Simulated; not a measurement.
# S4Nd2, a composed functional: a self-consistent calculation at fixed positions

Program: an electronic-structure code (development build), plane waves with its own PAW datasets. The cell is a known structure type with other elements put in, at an estimated volume. It was generated, and needn't be a real material.

## Input

Lengths are in Å, energies in eV and positions fractional. Keys for the starting density, mixing and convergence are left out.

```yaml
crystal:
  lattice:
    - [0.0, 4.096645, 4.096645]
    - [4.096645, 0.0, 4.096645]
    - [4.096645, 4.096645, 0.0]
  atoms:
    - { symbol: S, position: [0.625, 0.625, 0.625] }
    - { symbol: S, position: [0.125, 0.625, 0.625] }
    - { symbol: S, position: [0.625, 0.625, 0.125] }
    - { symbol: S, position: [0.625, 0.125, 0.625] }
    - { symbol: Nd, position: [0.0, 0.0, 0.0], spin: 3.0 }
    - { symbol: Nd, position: [0.25, 0.25, 0.25], spin: 3.0 }
kpoints:
  mp_grid: { grid: [2, 2, 2], shift: [0, 0, 0] }
magnetization:
  spin_polarized: true
scf:
  occupations: { method: fermi_dirac }
hamiltonian:
  pseudopotentials: { kind: paw }
  xc:
    exchange: pbe
    correlation: pbe
    exx: { coeff: 0.336, omega: 0.27 }
basis:
  ecutwfc: 420
```

## Result

The hybrid ran on the mesh above. Its free energy and density were then corrected to a 4×4×4 mesh, by adding the change that a PBE run showed between the two meshes.

- Free energy: -18282.5511 eV per cell, -3047.0918 eV per atom (its zero depends on the PAW datasets)
- Valence electrons: 52
- Spin: collinear
- Total spin moment of the cell: about 7.5 μB

Electrons near each atom are the smooth valence density's integral over a sphere (radii in Å: S 1.32, Nd 1.40). The spheres may overlap, only waves up to 11 Å⁻¹ are summed, and the values aren't ionic charges. The spin moments are the program's own, from other spheres that don't overlap.

| Atom | Electrons | Spin moment, μB |
|---|---|---|
| S 1 | 5.12 | -0.02 |
| S 2 | 5.12 | -0.02 |
| S 3 | 5.12 | -0.02 |
| S 4 | 5.12 | -0.02 |
| Nd 5 | 11.58 | 3.97 |
| Nd 6 | 11.58 | 3.97 |

Long-wave Fourier components of the smooth valence density, as its integral over the cell times exp(-iG·r), in electrons:

| h k l | d, Å | Re | Im |
|---|---|---|---|
| 0 0 1 | 4.730 | 3.70 | -3.70 |
| 0 1 0 | 4.730 | 3.70 | -3.70 |
| 1 0 0 | 4.730 | 3.70 | -3.70 |
| 1 1 1 | 4.730 | 3.70 | 3.70 |
| 0 1 -1 | 2.897 | 12.7 | 0.00 |
| 1 0 -1 | 2.897 | 12.7 | 0.00 |
| 1 1 2 | 2.897 | 12.7 | 0.00 |
| 1 2 1 | 2.897 | 12.7 | 0.00 |
| 1 -1 0 | 2.897 | 12.7 | 0.00 |
| 2 1 1 | 2.897 | 12.7 | 0.00 |
| 0 1 2 | 2.470 | 7.70 | 7.70 |
| 0 2 1 | 2.470 | 7.70 | 7.70 |
| 1 0 2 | 2.470 | 7.70 | 7.70 |
| 1 1 -1 | 2.470 | 7.70 | -7.70 |

This state isn't known to be the ground state. An open f shell has many self-consistent states, and a run often ends in a higher one.
